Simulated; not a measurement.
# Rh8As8, r2SCAN: a self-consistent calculation at fixed positions

Program: an electronic-structure code (development build), plane waves with its own PAW datasets. The cell is a slab in vacuum. It was generated, and needn't be a real material.

## Input

Lengths are in Å, energies in eV and positions fractional. Keys for the starting density, mixing and convergence are left out.

```yaml
crystal:
  lattice:
    - [6.12489, 0.0, 0.0]
    - [-0.062818, -3.597009, 0.0]
    - [0.0, 0.0, 26.91591112]
  atoms:
    - { symbol: Rh, position: [0.221978, 0.207909, 0.42229996] }
    - { symbol: Rh, position: [0.167545, 0.183148, 0.62692141] }
    - { symbol: Rh, position: [0.719072, 0.687678, 0.41971861] }
    - { symbol: Rh, position: [0.664919, 0.675334, 0.6273504] }
    - { symbol: Rh, position: [0.742318, 0.784968, 0.32051787] }
    - { symbol: Rh, position: [0.70864, 0.680145, 0.52263768] }
    - { symbol: Rh, position: [0.238652, 0.206267, 0.31579834] }
    - { symbol: Rh, position: [0.192643, 0.185969, 0.52270389] }
    - { symbol: As, position: [0.572965, 0.179862, 0.47384462] }
    - { symbol: As, position: [0.511004, 0.197979, 0.68420166] }
    - { symbol: As, position: [0.392863, 0.725108, 0.3740737] }
    - { symbol: As, position: [0.365793, 0.677099, 0.57680018] }
    - { symbol: As, position: [0.059106, 0.737325, 0.47926472] }
    - { symbol: As, position: [0.998351, 0.635166, 0.67566718] }
    - { symbol: As, position: [0.904138, 0.268518, 0.37455606] }
    - { symbol: As, position: [0.852525, 0.150106, 0.58003346] }
kpoints:
  mp_grid: { grid: [3, 5, 1], shift: [0.5, 0.0, 0.0] }
magnetization:
  spin_polarized: false
scf:
  occupations: { method: fermi_dirac, width: 0.0865 }
  lower_state_search: "off"
hamiltonian:
  pseudopotentials: { kind: paw }
  xc: r2scan
efield:
  axis: 3
  dipole_correction: true
  amplitude: -0.18
basis:
  ecutwfc: 500
```

## Result

- Free energy: -90238.9819 eV per cell, -5639.9364 eV per atom (its zero depends on the PAW datasets)
- Energy extrapolated to zero smearing: -90238.8610 eV per cell
- Valence electrons: 256
- k-points at the start of the run: 8
- Spin: not polarised

Electrons near each atom are the smooth valence density's integral over a sphere (radii in Å: Rh 1.40, As 1.40). The spheres may overlap, only waves up to 11 Å⁻¹ are summed, and the values aren't ionic charges.

| Atom | Electrons |
|---|---|
| Rh 1 | 16.65 |
| Rh 2 | 16.64 |
| Rh 3 | 16.76 |
| Rh 4 | 16.70 |
| Rh 5 | 16.10 |
| Rh 6 | 16.70 |
| Rh 7 | 16.02 |
| Rh 8 | 16.78 |
| As 9 | 14.48 |
| As 10 | 13.90 |
| As 11 | 14.42 |
| As 12 | 14.45 |
| As 13 | 14.72 |
| As 14 | 14.10 |
| As 15 | 14.54 |
| As 16 | 14.51 |

Long-wave Fourier components of the smooth valence density, as the integral over the cell of the density times exp(-iG·r), in electrons:

| h k l | d, Å | Re | Im |
|---|---|---|---|
| 0 0 1 | 26.916 | -190 | -2.24 |
| 0 0 2 | 13.458 | 52.6 | 1.20 |
| 0 0 3 | 8.972 | 42.1 | 1.33 |
| 0 0 4 | 6.729 | -42.0 | -1.03 |
| 1 0 0 | 6.124 | 1.51 | 2.37 |
| 1 0 1 | 5.971 | -3.64 | -2.73 |
| 1 0 -1 | 5.971 | -0.27 | -1.36 |
| 1 0 2 | 5.574 | 2.98 | 0.15 |
| 1 0 -2 | 5.574 | 1.23 | 1.63 |
| 0 0 5 | 5.383 | -6.14 | -2.36 |
| 1 0 3 | 5.058 | 0.52 | 3.44 |
| 1 0 -3 | 5.058 | -1.96 | -1.70 |
| 1 0 4 | 4.529 | -2.19 | -3.55 |
| 1 0 -4 | 4.529 | 1.02 | -0.16 |

This state isn't known to be the ground state.
